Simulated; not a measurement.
# Si2DyRh3, PBE: a self-consistent calculation at fixed positions

Program: an electronic-structure code (development build), plane waves with its own PAW datasets. The cell is a slab in vacuum. It was generated, and needn't be a real material.

## Input

Lengths are in Å, energies in eV and positions fractional. Keys for the starting density, mixing and convergence are left out.

```yaml
crystal:
  lattice:
    - [5.365213, 0.0, 0.0]
    - [0.029965, 3.5004, 0.0]
    - [0.0, 0.0, 20.16135973]
  atoms:
    - { symbol: Si, position: [0.426114, 0.988761, 0.50223451] }
    - { symbol: Si, position: [0.907425, 0.977226, 0.57840145] }
    - { symbol: Dy, position: [0.917247, 0.996618, 0.42435874] }
    - { symbol: Rh, position: [0.669576, 0.488961, 0.5423018] }
    - { symbol: Rh, position: [0.166956, 0.503797, 0.53844386] }
    - { symbol: Rh, position: [0.411248, 0.499081, 0.42159855] }
kpoints:
  mp_grid: { grid: [4, 5, 1], shift: [0.0, 0.0, 0.0] }
magnetization:
  spin_polarized: false
scf:
  occupations: { method: fermi_dirac }
  lower_state_search: "off"
hamiltonian:
  pseudopotentials: { kind: paw }
  xc: pbe
efield:
  axis: 3
  dipole_correction: true
basis:
  ecutwfc: 420
```

## Result

- Free energy: -31083.2639 eV per cell, -5180.5440 eV per atom (its zero depends on the PAW datasets)
- Energy extrapolated to zero smearing: -31082.8079 eV per cell
- Valence electrons: 79
- k-points at the start of the run: 11
- Spin: not polarised

Electrons near each atom are the smooth valence density's integral over a sphere (radii in Å: Si 1.40, Dy 1.40, Rh 1.40). The spheres may overlap, only waves up to 11 Å⁻¹ are summed, and the values aren't ionic charges.

| Atom | Electrons |
|---|---|
| Si 1 | 4.19 |
| Si 2 | 3.76 |
| Dy 3 | 17.86 |
| Rh 4 | 16.77 |
| Rh 5 | 16.68 |
| Rh 6 | 16.28 |

Long-wave Fourier components of the smooth valence density, as its integral over the cell times exp(-iG·r), in electrons:

| h k l | d, Å | Re | Im |
|---|---|---|---|
| 0 0 1 | 20.161 | -72.2 | -6.62 |
| 0 0 2 | 10.081 | 54.0 | 10.1 |
| 0 0 3 | 6.721 | -29.8 | -8.57 |
| 1 0 0 | 5.365 | 2.11 | 0.92 |
| 1 0 1 | 5.185 | -2.64 | -0.60 |
| 1 0 -1 | 5.185 | -0.95 | -0.79 |
| 0 0 4 | 5.040 | 5.91 | 2.19 |
| 1 0 2 | 4.736 | 2.27 | 0.15 |
| 1 0 -2 | 4.736 | -0.34 | 0.02 |
| 1 0 3 | 4.193 | -1.09 | 0.22 |
| 1 0 -3 | 4.193 | 1.38 | 1.28 |
| 0 0 5 | 4.032 | 12.7 | 7.35 |
| 1 0 4 | 3.674 | -0.50 | -0.55 |
| 1 0 -4 | 3.674 | -1.96 | -2.66 |

This state isn't known to be the ground state.
